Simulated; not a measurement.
# Sb4Pb2, PBE: a self-consistent calculation at fixed positions

Program: an electronic-structure code (development build), plane waves with its own PAW datasets. The cell is a known structure type with other elements put in, at an estimated volume. It was generated, and needn't be a real material.

## Input

Lengths are in Å, energies in eV and positions fractional. Keys for the starting density, mixing and convergence are left out.

```yaml
crystal:
  lattice:
    - [5.478547, 0.0, 0.0]
    - [-2.739273, 4.744563, 0.0]
    - [0.0, 0.0, 6.807825]
  atoms:
    - { symbol: Sb, position: [0.3333, 0.6667, 0.75] }
    - { symbol: Sb, position: [0.6666, 0.3333, 0.25] }
    - { symbol: Pb, position: [0.3333, 0.6667, 0.25] }
    - { symbol: Pb, position: [0.6666, 0.3333, 0.75] }
    - { symbol: Sb, position: [0.0, 0.0, 0.0] }
    - { symbol: Sb, position: [0.0, 0.0, 0.5] }
kpoints:
  mp_grid: { grid: [4, 4, 3], shift: [0.0, 0.0, 0.5] }
magnetization:
  spin_polarized: false
scf:
  occupations: { method: fermi_dirac }
  lower_state_search: "off"
hamiltonian:
  pseudopotentials: { kind: paw }
  xc: pbe
basis:
  ecutwfc: 420
```

## Result

- Free energy: -49749.5685 eV per cell, -8291.5947 eV per atom (its zero depends on the PAW datasets)
- Energy extrapolated to zero smearing: -49749.4861 eV per cell
- Valence electrons: 88
- k-points at the start of the run: 14
- Spin: not polarised

Electrons near each atom are the smooth valence density's integral over a sphere (radii in Å: Sb 1.40, Pb 1.40). The spheres may overlap, only waves up to 11 Å⁻¹ are summed, and the values aren't ionic charges.

| Atom | Electrons |
|---|---|
| Sb 1 | 12.96 |
| Sb 2 | 12.96 |
| Pb 3 | 11.93 |
| Pb 4 | 11.93 |
| Sb 5 | 12.89 |
| Sb 6 | 12.89 |

Long-wave Fourier components of the smooth valence density, as its integral over the cell times exp(-iG·r), in electrons:

| h k l | d, Å | Re | Im |
|---|---|---|---|
| 0 1 0 | 4.745 | 1.24 | 0.00 |
| 1 0 0 | 4.745 | 1.22 | -0.01 |
| 1 -1 0 | 4.745 | 1.22 | -0.01 |
| 0 1 1 | 3.893 | -2.28 | 0.00 |
| 0 1 -1 | 3.893 | 2.28 | 0.00 |
| 1 0 1 | 3.893 | 2.28 | 0.00 |
| 1 0 -1 | 3.893 | -2.28 | 0.00 |
| 1 -1 1 | 3.893 | -2.28 | 0.00 |
| 1 -1 -1 | 3.893 | 2.28 | 0.00 |
| 0 0 2 | 3.404 | -16.8 | 0.00 |
| 0 1 2 | 2.766 | 31.5 | 0.00 |
| 0 1 -2 | 2.766 | 31.5 | 0.00 |
| 1 0 2 | 2.766 | 31.5 | 0.00 |
| 1 0 -2 | 2.766 | 31.5 | 0.00 |

This state isn't known to be the ground state.
